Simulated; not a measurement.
# RhN2C2Se2, PBE: a self-consistent calculation at fixed positions

Program: an electronic-structure code (development build), plane waves with its own PAW datasets. The cell is a known structure type with other elements put in, then strained and with its atoms displaced. It was generated, and needn't be a real material.

## Input

Lengths are in Å, energies in eV and positions fractional. Keys for the starting density, mixing and convergence are left out.

```yaml
crystal:
  lattice:
    - [-0.002038, 3.854526, -0.018234]
    - [5.532566, -1.930222, 0.065418]
    - [1.889173, 0.028568, -6.120446]
  atoms:
    - { symbol: Rh, position: [0.005775, 0.010458, 0.006314] }
    - { symbol: "N", position: [0.844141, 0.748142, 0.84091] }
    - { symbol: "N", position: [0.117444, 0.280256, 0.150202] }
    - { symbol: C, position: [0.760473, 0.530477, 0.786708] }
    - { symbol: C, position: [0.249816, 0.45525, 0.218805] }
    - { symbol: Se, position: [0.612275, 0.242814, 0.728143] }
    - { symbol: Se, position: [0.3961, 0.764253, 0.2597] }
kpoints:
  mp_grid: { grid: [5, 4, 3], shift: [0.0, 0.5, 0.0] }
magnetization:
  spin_polarized: false
scf:
  occupations: { method: fermi_dirac }
  lower_state_search: "off"
hamiltonian:
  pseudopotentials: { kind: paw }
  xc: pbe
basis:
  ecutwfc: 420
```

## Result

- Free energy: -18607.4518 eV per cell, -2658.2074 eV per atom (its zero depends on the PAW datasets)
- Energy extrapolated to zero smearing: -18607.4011 eV per cell
- Valence electrons: 67
- k-points at the start of the run: 30
- Spin: not polarised

Electrons near each atom are the smooth valence density's integral over a sphere (radii in Å: Rh 1.40, N 1.02, C 1.06, Se 1.40). The spheres may overlap, only waves up to 11 Å⁻¹ are summed, and the values aren't ionic charges.

| Atom | Electrons |
|---|---|
| Rh 1 | 16.39 |
| N 2 | 4.96 |
| N 3 | 5.35 |
| C 4 | 4.23 |
| C 5 | 4.69 |
| Se 6 | 15.33 |
| Se 7 | 15.24 |

Long-wave Fourier components of the smooth valence density, as its integral over the cell times exp(-iG·r), in electrons:

| h k l | d, Å | Re | Im |
|---|---|---|---|
| 0 0 1 | 6.139 | 18.7 | -0.56 |
| 0 1 0 | 5.302 | 9.00 | -1.13 |
| 0 1 1 | 4.736 | 30.0 | -0.68 |
| 1 -1 0 | 3.627 | 2.04 | 1.46 |
| 1 0 0 | 3.618 | -1.40 | 0.61 |
| 0 1 -1 | 3.544 | -5.94 | 0.43 |
| 1 0 1 | 3.273 | -7.63 | -1.09 |
| 1 -1 -1 | 3.251 | -9.62 | 1.43 |
| 0 0 2 | 3.070 | -17.1 | -2.53 |
| 0 1 2 | 3.062 | 2.62 | -1.61 |
| 1 -1 1 | 3.008 | 38.6 | 1.57 |
| 1 0 -1 | 2.982 | 36.5 | -0.39 |
| 0 2 1 | 2.734 | 14.8 | -1.18 |
| 0 2 0 | 2.651 | -12.8 | 1.04 |

This state isn't known to be the ground state.
